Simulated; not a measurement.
# Pt4SbP7, PBE: a self-consistent calculation at fixed positions

Program: an electronic-structure code (development build), plane waves with its own PAW datasets. The cell is a crystal's, with a point defect. It was generated, and needn't be a real material.

## Input

Lengths are in Å, energies in eV and positions fractional. Keys for the starting density, mixing and convergence are left out.

```yaml
crystal:
  lattice:
    - [5.846848, 0.006852, -0.005186]
    - [0.006852, 5.858739, -0.001685]
    - [-0.005186, -0.001685, 5.862565]
  atoms:
    - { symbol: Pt, position: [0.016802, 0.040701, 0.995334] }
    - { symbol: Pt, position: [0.469186, 0.97306, 0.489343] }
    - { symbol: Pt, position: [0.516675, 0.486563, 0.027413] }
    - { symbol: Pt, position: [0.000879, 0.48302, 0.491149] }
    - { symbol: Sb, position: [0.394215, 0.379797, 0.381393] }
    - { symbol: P, position: [0.146231, 0.621962, 0.85739] }
    - { symbol: P, position: [0.888738, 0.111894, 0.635158] }
    - { symbol: P, position: [0.596903, 0.837856, 0.078373] }
    - { symbol: P, position: [0.646472, 0.557114, 0.681942] }
    - { symbol: P, position: [0.94474, 0.378415, 0.107379] }
    - { symbol: P, position: [0.171268, 0.911335, 0.395089] }
    - { symbol: P, position: [0.367164, 0.087874, 0.921277] }
kpoints:
  mp_grid: { grid: [3, 3, 3], shift: [0.5, 0.0, 0.0] }
magnetization:
  spin_polarized: false
scf:
  occupations: { method: cold, width: 0.2998 }
  lower_state_search: "off"
hamiltonian:
  pseudopotentials: { kind: paw }
  xc: pbe
basis:
  ecutwfc: 420
```

## Result

- Free energy: -61865.3637 eV per cell, -5155.4470 eV per atom (its zero depends on the PAW datasets)
- Energy extrapolated to zero smearing: -61865.3650 eV per cell
- Valence electrons: 122
- k-points at the start of the run: 14
- Spin: not polarised

Electrons near each atom are the smooth valence density's integral over a sphere (radii in Å: Pt 1.40, Sb 1.40, P 1.39). The spheres may overlap, only waves up to 11 Å⁻¹ are summed, and the values aren't ionic charges.

| Atom | Electrons |
|---|---|
| Pt 1 | 17.57 |
| Pt 2 | 17.58 |
| Pt 3 | 17.75 |
| Pt 4 | 17.34 |
| Sb 5 | 13.69 |
| P 6 | 4.55 |
| P 7 | 4.70 |
| P 8 | 5.00 |
| P 9 | 4.91 |
| P 10 | 5.10 |
| P 11 | 5.91 |
| P 12 | 5.12 |

Long-wave Fourier components of the smooth valence density, as its integral over the cell times exp(-iG·r), in electrons:

| h k l | d, Å | Re | Im |
|---|---|---|---|
| 0 0 1 | 5.863 | -4.71 | -8.17 |
| 0 1 0 | 5.859 | -7.52 | -10.8 |
| 1 0 0 | 5.847 | -7.09 | -11.1 |
| 0 1 -1 | 4.145 | 8.71 | -5.57 |
| 1 0 -1 | 4.144 | 9.17 | -1.43 |
| 1 1 0 | 4.143 | 1.54 | -6.30 |
| 0 1 1 | 4.143 | -0.50 | 6.08 |
| 1 0 1 | 4.136 | -1.45 | 14.2 |
| 1 -1 0 | 4.134 | 7.54 | -0.27 |
| 1 1 -1 | 3.386 | 33.0 | -6.27 |
| 1 1 1 | 3.381 | 41.9 | -5.28 |
| 1 -1 -1 | 3.380 | 36.5 | 6.27 |
| 1 -1 1 | 3.377 | 35.4 | -4.42 |
| 0 0 2 | 2.931 | 43.2 | 6.98 |

This state isn't known to be the ground state.
